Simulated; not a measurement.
# LaF, LDA with spin-orbit coupling: a self-consistent calculation at fixed positions

Program: an electronic-structure code (development build), plane waves with its own PAW datasets. The cell is a known structure type with other elements put in, at an estimated volume. It was generated, and needn't be a real material.

## Input

Lengths are in Å, energies in eV and positions fractional. Keys for the starting density, mixing and convergence are left out.

```yaml
crystal:
  lattice:
    - [0.0, 2.480079, 2.480079]
    - [2.480079, 0.0, 2.480079]
    - [2.480079, 2.480079, 0.0]
  atoms:
    - { symbol: La, position: [0.0, 0.0, 0.0] }
    - { symbol: F, position: [0.5, 0.5, 0.5] }
kpoints:
  mp_grid: { grid: [6, 6, 6], shift: [0.0, 0.0, 0.0] }
magnetization:
  noncollinear: true
  spin_orbit: true
scf:
  occupations: { method: fermi_dirac }
hamiltonian:
  pseudopotentials: { kind: paw_fr }
  xc: lda
basis:
  ecutwfc: 420
```

## Result

- Free energy: -6877.1958 eV per cell, -3438.5979 eV per atom (its zero depends on the PAW datasets)
- Energy extrapolated to zero smearing: -6877.1811 eV per cell
- Valence electrons: 18
- k-points at the start of the run: 16
- Spin: spinor wavefunctions, with every site's spin moment under 0.01 μB

Electrons near each atom are the smooth valence density's integral over a sphere (radii in Å: La 1.40, F 0.96). The spheres may overlap, only waves up to 11 Å⁻¹ are summed, and the values aren't ionic charges.

| Atom | Electrons |
|---|---|
| La 1 | 8.55 |
| F 2 | 6.77 |

Long-wave Fourier components of the smooth valence density, as its integral over the cell times exp(-iG·r), in electrons:

| h k l | d, Å | Re | Im |
|---|---|---|---|
| 0 1 0 | 2.864 | -1.50 | 0.00 |
| 1 0 0 | 2.864 | -1.50 | 0.00 |
| 1 1 1 | 2.864 | -1.50 | 0.00 |
| 0 0 1 | 2.864 | -1.50 | 0.00 |
| 0 1 1 | 2.480 | 7.45 | 0.00 |
| 1 0 1 | 2.480 | 7.45 | 0.00 |
| 1 1 0 | 2.480 | 7.45 | 0.00 |
| 0 1 -1 | 1.754 | 4.16 | 0.00 |
| 1 0 -1 | 1.754 | 4.16 | 0.00 |
| 1 1 2 | 1.754 | 4.16 | 0.00 |
| 1 2 1 | 1.754 | 4.16 | 0.00 |
| 1 -1 0 | 1.754 | 4.16 | 0.00 |
| 2 1 1 | 1.754 | 4.16 | 0.00 |
| 0 2 1 | 1.496 | -2.55 | 0.00 |

This state isn't known to be the ground state.
